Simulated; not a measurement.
# KF3, PBE: a self-consistent calculation at fixed positions

Program: an electronic-structure code (development build), plane waves with its own PAW datasets. The cell is a crystal's, with a point defect. It was generated, and needn't be a real material.

## Input

Lengths are in Å, energies in eV and positions fractional. Keys for the starting density, mixing and convergence are left out.

```yaml
crystal:
  lattice:
    - [4.097462, 0.002539, -0.000909]
    - [0.002539, 4.09639, 0.000139]
    - [-0.000909, 0.000139, 4.092041]
  atoms:
    - { symbol: K, position: [0.414696, 0.562458, 0.432978] }
    - { symbol: F, position: [0.511843, 0.973333, 0.06168] }
    - { symbol: F, position: [0.87797, 0.466055, 0.01426] }
    - { symbol: F, position: [0.091407, 0.995044, 0.437382] }
kpoints:
  mp_grid: { grid: [5, 5, 5], shift: [0.0, 0.0, 0.0] }
magnetization:
  spin_polarized: false
scf:
  occupations: { method: cold, width: 0.0266 }
  lower_state_search: "off"
hamiltonian:
  pseudopotentials: { kind: paw }
  xc: pbe
basis:
  ecutwfc: 420
```

## Result

- Free energy: -3958.0335 eV per cell, -989.5084 eV per atom (its zero depends on the PAW datasets)
- Energy extrapolated to zero smearing: -3958.0336 eV per cell
- Valence electrons: 30
- k-points at the start of the run: 63
- Spin: not polarised

Electrons near each atom are the smooth valence density's integral over a sphere (radii in Å: K 1.40, F 0.96). The spheres may overlap, only waves up to 11 Å⁻¹ are summed, and the values aren't ionic charges.

| Atom | Electrons |
|---|---|
| K 1 | 7.96 |
| F 2 | 6.41 |
| F 3 | 6.41 |
| F 4 | 6.44 |

Long-wave Fourier components of the smooth valence density, as its integral over the cell times exp(-iG·r), in electrons:

| h k l | d, Å | Re | Im |
|---|---|---|---|
| 1 0 0 | 4.098 | -1.99 | -1.88 |
| 0 1 0 | 4.096 | 0.27 | 2.32 |
| 0 0 1 | 4.092 | 0.28 | -7.79 |
| 1 1 0 | 2.899 | 1.21 | -6.92 |
| 1 0 -1 | 2.896 | 0.28 | 7.29 |
| 1 -1 0 | 2.895 | -2.31 | -0.61 |
| 0 1 1 | 2.895 | 0.02 | -3.81 |
| 0 1 -1 | 2.895 | -2.14 | -0.50 |
| 1 0 1 | 2.895 | -2.90 | 10.6 |
| 1 1 -1 | 2.366 | -12.7 | -1.38 |
| 1 1 1 | 2.365 | -15.0 | -3.63 |
| 1 -1 -1 | 2.364 | -14.1 | -1.43 |
| 1 -1 1 | 2.363 | -13.1 | -2.20 |
| 2 0 0 | 2.049 | 7.26 | 2.40 |

This state isn't known to be the ground state.
